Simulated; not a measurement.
# Pd4Te8, a composed functional: a self-consistent calculation at fixed positions

Program: an electronic-structure code (development build), plane waves with its own PAW datasets. The cell is a known structure type with other elements put in, then strained and with its atoms displaced. It was generated, and needn't be a real material.

## Input

Lengths are in Å, energies in eV and positions fractional. Keys for the starting density, mixing and convergence are left out.

```yaml
crystal:
  lattice:
    - [6.195382, -0.00341, -0.048647]
    - [-0.00341, 6.288136, -0.056236]
    - [-0.048647, -0.056236, 6.382815]
  atoms:
    - { symbol: Pd, position: [0.006015, 0.034305, 0.016633] }
    - { symbol: Pd, position: [0.469468, 0.984971, 0.4998] }
    - { symbol: Pd, position: [0.531203, 0.494378, 0.996494] }
    - { symbol: Pd, position: [0.983167, 0.494075, 0.538957] }
    - { symbol: Te, position: [0.359568, 0.366742, 0.398264] }
    - { symbol: Te, position: [0.091687, 0.601613, 0.880395] }
    - { symbol: Te, position: [0.904276, 0.106698, 0.61062] }
    - { symbol: Te, position: [0.60573, 0.908952, 0.080443] }
    - { symbol: Te, position: [0.625947, 0.576344, 0.635098] }
    - { symbol: Te, position: [0.879059, 0.392666, 0.147974] }
    - { symbol: Te, position: [0.10295, 0.899688, 0.35454] }
    - { symbol: Te, position: [0.364824, 0.107479, 0.86598] }
kpoints:
  mp_grid: { grid: [3, 3, 3], shift: [0.0, 0.0, 0.0] }
magnetization:
  spin_polarized: false
scf:
  occupations: { method: fermi_dirac, width: 0.0853 }
  lower_state_search: "off"
hamiltonian:
  pseudopotentials: { kind: paw }
  xc: { exchange: r2scan, correlation: pbesol }
basis:
  ecutwfc: 500
```

## Result

- Free energy: -84006.1545 eV per cell, -7000.5129 eV per atom (its zero depends on the PAW datasets)
- Energy extrapolated to zero smearing: -84006.0808 eV per cell
- Valence electrons: 200
- k-points at the start of the run: 14
- Spin: not polarised

Electrons near each atom are the smooth valence density's integral over a sphere (radii in Å: Pd 1.40, Te 1.40). The spheres may overlap, only waves up to 11 Å⁻¹ are summed, and the values aren't ionic charges.

| Atom | Electrons |
|---|---|
| Pd 1 | 17.83 |
| Pd 2 | 17.58 |
| Pd 3 | 17.65 |
| Pd 4 | 17.96 |
| Te 5 | 14.33 |
| Te 6 | 14.42 |
| Te 7 | 14.45 |
| Te 8 | 14.44 |
| Te 9 | 14.49 |
| Te 10 | 14.46 |
| Te 11 | 14.54 |
| Te 12 | 14.53 |

Long-wave Fourier components of the smooth valence density, as its integral over the cell times exp(-iG·r), in electrons:

| h k l | d, Å | Re | Im |
|---|---|---|---|
| 0 0 1 | 6.381 | 0.80 | 4.60 |
| 0 1 0 | 6.287 | 0.59 | -8.97 |
| 1 0 0 | 6.195 | 5.95 | -0.06 |
| 0 1 -1 | 4.519 | 3.44 | 9.24 |
| 1 0 -1 | 4.480 | -1.21 | 8.09 |
| 0 1 1 | 4.439 | 0.51 | -5.28 |
| 1 -1 0 | 4.416 | 1.52 | -8.79 |
| 1 0 1 | 4.411 | -3.45 | 2.43 |
| 1 1 0 | 4.410 | -3.80 | -14.4 |
| 1 1 -1 | 3.668 | 14.5 | 6.38 |
| 1 -1 1 | 3.634 | 15.6 | 1.53 |
| 1 -1 -1 | 3.629 | 13.2 | 3.19 |
| 1 1 1 | 3.589 | 16.4 | -6.88 |
| 0 0 2 | 3.191 | 50.2 | -6.42 |

This state isn't known to be the ground state.
